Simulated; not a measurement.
# Mg2Pb2Li4, r2SCAN: a self-consistent calculation at fixed positions

Program: an electronic-structure code (development build), plane waves with its own PAW datasets. The cell is strained, with displaced atoms. It was generated, and needn't be a real material.

## Input

Lengths are in Å, energies in eV and positions fractional. Keys for the starting density, mixing and convergence are left out.

```yaml
crystal:
  lattice:
    - [-3.466182, -0.00846, 3.49286]
    - [3.162512, 0.030119, 3.18919]
    - [0.038579, 6.785447, 0.021659]
  atoms:
    - { symbol: Mg, position: [0.951222, 0.984987, 0.984432] }
    - { symbol: Mg, position: [0.428235, 0.522921, 0.471019] }
    - { symbol: Pb, position: [0.949823, 0.094991, 0.477209] }
    - { symbol: Pb, position: [0.481109, 0.510562, 0.02254] }
    - { symbol: Li, position: [0.968753, 0.515017, 0.265898] }
    - { symbol: Li, position: [0.569345, 0.999625, 0.723455] }
    - { symbol: Li, position: [0.966175, 0.525414, 0.798212] }
    - { symbol: Li, position: [0.488366, 0.032765, 0.274542] }
kpoints:
  mp_grid: { grid: [4, 4, 3], shift: [0.5, 0.5, 0.5] }
magnetization:
  spin_polarized: false
scf:
  occupations: { method: fermi_dirac }
  lower_state_search: "off"
hamiltonian:
  pseudopotentials: { kind: paw }
  xc: r2scan
basis:
  ecutwfc: 500
```

## Result

- Free energy: -28516.0266 eV per cell, -3564.5033 eV per atom (its zero depends on the PAW datasets)
- Energy extrapolated to zero smearing: -28515.9944 eV per cell
- Valence electrons: 60
- k-points at the start of the run: 24
- Spin: not polarised

Electrons near each atom are the smooth valence density's integral over a sphere (radii in Å: Mg 1.40, Pb 1.40, Li 1.40). The spheres may overlap, only waves up to 11 Å⁻¹ are summed, and the values aren't ionic charges.

| Atom | Electrons |
|---|---|
| Mg 1 | 8.85 |
| Mg 2 | 8.87 |
| Pb 3 | 12.23 |
| Pb 4 | 12.18 |
| Li 5 | 3.00 |
| Li 6 | 2.80 |
| Li 7 | 2.76 |
| Li 8 | 2.89 |

Long-wave Fourier components of the smooth valence density, as the integral over the cell of the density times exp(-iG·r), in electrons:

| h k l | d, Å | Re | Im |
|---|---|---|---|
| 0 0 1 | 6.785 | -0.21 | -4.35 |
| 1 0 0 | 4.921 | 0.12 | 2.78 |
| 0 1 0 | 4.491 | -1.74 | -3.06 |
| 1 0 -1 | 3.990 | -1.36 | -0.56 |
| 1 0 1 | 3.977 | -4.72 | 3.85 |
| 0 1 1 | 3.768 | -3.68 | 8.07 |
| 0 1 -1 | 3.723 | -1.42 | 3.00 |
| 0 0 2 | 3.393 | 23.2 | 5.66 |
| 1 1 0 | 3.330 | 22.5 | 4.05 |
| 1 -1 0 | 3.304 | 19.1 | 12.8 |
| 1 1 1 | 2.998 | -0.42 | 0.51 |
| 1 -1 -1 | 2.985 | 3.61 | -5.26 |
| 1 1 -1 | 2.981 | 1.08 | 5.32 |
| 1 -1 1 | 2.957 | 4.47 | -8.84 |

This state isn't known to be the ground state.
